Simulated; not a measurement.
# V2O8BiCu2, r2SCAN: a self-consistent calculation at fixed positions

Program: an electronic-structure code (development build), plane waves with its own PAW datasets. The cell is a known structure type with other elements put in, at an estimated volume. It was generated, and needn't be a real material.

## Input

Lengths are in Å, energies in eV and positions fractional. Keys for the starting density, mixing and convergence are left out.

```yaml
crystal:
  lattice:
    - [2.47707967, 4.29041595, 0.0]
    - [-2.47707967, 4.29041595, 0.0]
    - [0.0, -2.86028026, 7.33748407]
  atoms:
    - { symbol: V, position: [0.42458, 0.42458, 0.27374] }
    - { symbol: V, position: [0.57542, 0.57542, 0.72626] }
    - { symbol: O, position: [0.34994, 0.34994, 0.04982] }
    - { symbol: O, position: [0.65006, 0.65006, 0.95018] }
    - { symbol: Bi, position: [0.0, 0.0, 0.0] }
    - { symbol: O, position: [0.87865, 0.56535, 0.65895] }
    - { symbol: O, position: [0.21495, 0.87865, 0.65895] }
    - { symbol: O, position: [0.56535, 0.21495, 0.65895] }
    - { symbol: O, position: [0.12135, 0.43465, 0.34105] }
    - { symbol: O, position: [0.78505, 0.12135, 0.34105] }
    - { symbol: O, position: [0.43465, 0.78505, 0.34105] }
    - { symbol: Cu, position: [0.16957, 0.16957, 0.50871] }
    - { symbol: Cu, position: [0.83043, 0.83043, 0.49129] }
kpoints:
  mp_grid: { grid: [4, 4, 3], shift: [0.0, 0.0, 0.5] }
magnetization:
  spin_polarized: false
scf:
  occupations: { method: fermi_dirac }
  lower_state_search: "off"
hamiltonian:
  pseudopotentials: { kind: paw }
  xc: r2scan
basis:
  ecutwfc: 500
```

## Result

- Free energy: -36056.3570 eV per cell, -2773.5659 eV per atom (its zero depends on the PAW datasets)
- Energy extrapolated to zero smearing: -36056.2592 eV per cell
- Valence electrons: 127
- k-points at the start of the run: 26
- Spin: not polarised

Electrons near each atom are the smooth valence density's integral over a sphere (radii in Å: V 1.40, O 0.95, Bi 1.40, Cu 1.40). The spheres may overlap, only waves up to 11 Å⁻¹ are summed, and the values aren't ionic charges.

| Atom | Electrons |
|---|---|
| V 1 | 15.09 |
| V 2 | 15.09 |
| O 3 | 5.73 |
| O 4 | 5.73 |
| Bi 5 | 12.22 |
| O 6 | 5.77 |
| O 7 | 5.77 |
| O 8 | 5.77 |
| O 9 | 5.77 |
| O 10 | 5.77 |
| O 11 | 5.77 |
| Cu 12 | 19.01 |
| Cu 13 | 19.01 |

Long-wave Fourier components of the smooth valence density, as its integral over the cell times exp(-iG·r), in electrons:

| h k l | d, Å | Re | Im |
|---|---|---|---|
| 0 0 1 | 7.338 | -34.2 | 0.00 |
| 0 1 0 | 4.211 | 2.40 | 0.00 |
| 1 0 0 | 4.211 | 2.40 | 0.00 |
| 1 1 -1 | 4.211 | 2.40 | 0.00 |
| 0 1 -1 | 3.997 | 1.62 | 0.00 |
| 1 0 -1 | 3.997 | 1.62 | 0.00 |
| 1 1 0 | 3.997 | 1.62 | 0.00 |
| 0 0 2 | 3.669 | 18.2 | 0.00 |
| 1 1 -2 | 3.384 | -19.0 | 0.00 |
| 0 1 1 | 3.384 | -19.0 | 0.00 |
| 1 0 1 | 3.384 | -19.0 | 0.00 |
| 0 1 -2 | 3.073 | 35.7 | 0.00 |
| 1 0 -2 | 3.073 | 35.7 | 0.00 |
| 1 1 1 | 3.073 | 35.7 | 0.00 |

This state isn't known to be the ground state.
